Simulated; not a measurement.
# HgAg2Pb4, PBEsol: a self-consistent calculation at fixed positions

Program: an electronic-structure code (development build), plane waves with its own PAW datasets. The cell is a known structure type with other elements put in, at an estimated volume, with no exact symmetry. It was generated, and needn't be a real material.

## Input

Lengths are in Å, energies in eV and positions fractional. Keys for the starting density, mixing and convergence are left out.

```yaml
crystal:
  lattice:
    - [6.00403734, -0.01643393, -0.05357869]
    - [-0.01643393, 5.92212783, 0.07764581]
    - [-0.05357869, 0.07764581, 6.00622406]
  atoms:
    - { symbol: Hg, position: [0.981006, 0.978101, 0.979238] }
    - { symbol: Ag, position: [0.947254, 0.489065, 0.524705] }
    - { symbol: Ag, position: [0.48463, 0.983733, 0.511457] }
    - { symbol: Pb, position: [0.248909, 0.293381, 0.234353] }
    - { symbol: Pb, position: [0.248435, 0.743228, 0.760521] }
    - { symbol: Pb, position: [0.751713, 0.759011, 0.217693] }
    - { symbol: Pb, position: [0.730887, 0.258096, 0.754322] }
kpoints:
  mp_grid: { grid: [3, 3, 3], shift: [0.0, 0.0, 0.5] }
magnetization:
  spin_polarized: false
scf:
  occupations: { method: fermi_dirac }
  lower_state_search: "off"
hamiltonian:
  pseudopotentials: { kind: paw }
  xc: pbesol
basis:
  ecutwfc: 420
```

## Result

- Free energy: -75725.8164 eV per cell, -10817.9738 eV per atom (its zero depends on the PAW datasets)
- Energy extrapolated to zero smearing: -75725.7445 eV per cell
- Valence electrons: 114
- k-points at the start of the run: 14
- Spin: not polarised

Electrons near each atom are the smooth valence density's integral over a sphere (radii in Å: Hg 1.40, Ag 1.40, Pb 1.40). The spheres may overlap, only waves up to 11 Å⁻¹ are summed, and the values aren't ionic charges.

| Atom | Electrons |
|---|---|
| Hg 1 | 19.04 |
| Ag 2 | 18.37 |
| Ag 3 | 18.24 |
| Pb 4 | 11.96 |
| Pb 5 | 12.18 |
| Pb 6 | 12.22 |
| Pb 7 | 12.28 |

Long-wave Fourier components of the smooth valence density, as its integral over the cell times exp(-iG·r), in electrons:

| h k l | d, Å | Re | Im |
|---|---|---|---|
| 0 0 1 | 6.004 | -11.7 | 6.43 |
| 1 0 0 | 6.003 | 15.5 | 5.88 |
| 0 1 0 | 5.921 | 13.7 | 3.37 |
| 1 0 -1 | 4.283 | 17.3 | -2.87 |
| 0 1 1 | 4.271 | 15.1 | 4.97 |
| 1 -1 0 | 4.226 | -14.8 | -2.34 |
| 1 0 1 | 4.208 | 15.2 | 0.91 |
| 1 1 0 | 4.205 | -13.7 | -0.58 |
| 0 1 -1 | 4.162 | 14.9 | 1.12 |
| 1 -1 -1 | 3.508 | 38.2 | 38.4 |
| 1 1 1 | 3.454 | 39.9 | 44.0 |
| 1 1 -1 | 3.434 | 35.1 | -20.0 |
| 1 -1 1 | 3.407 | 46.4 | -30.6 |
| 0 0 2 | 3.002 | 7.47 | -5.48 |

This state isn't known to be the ground state.
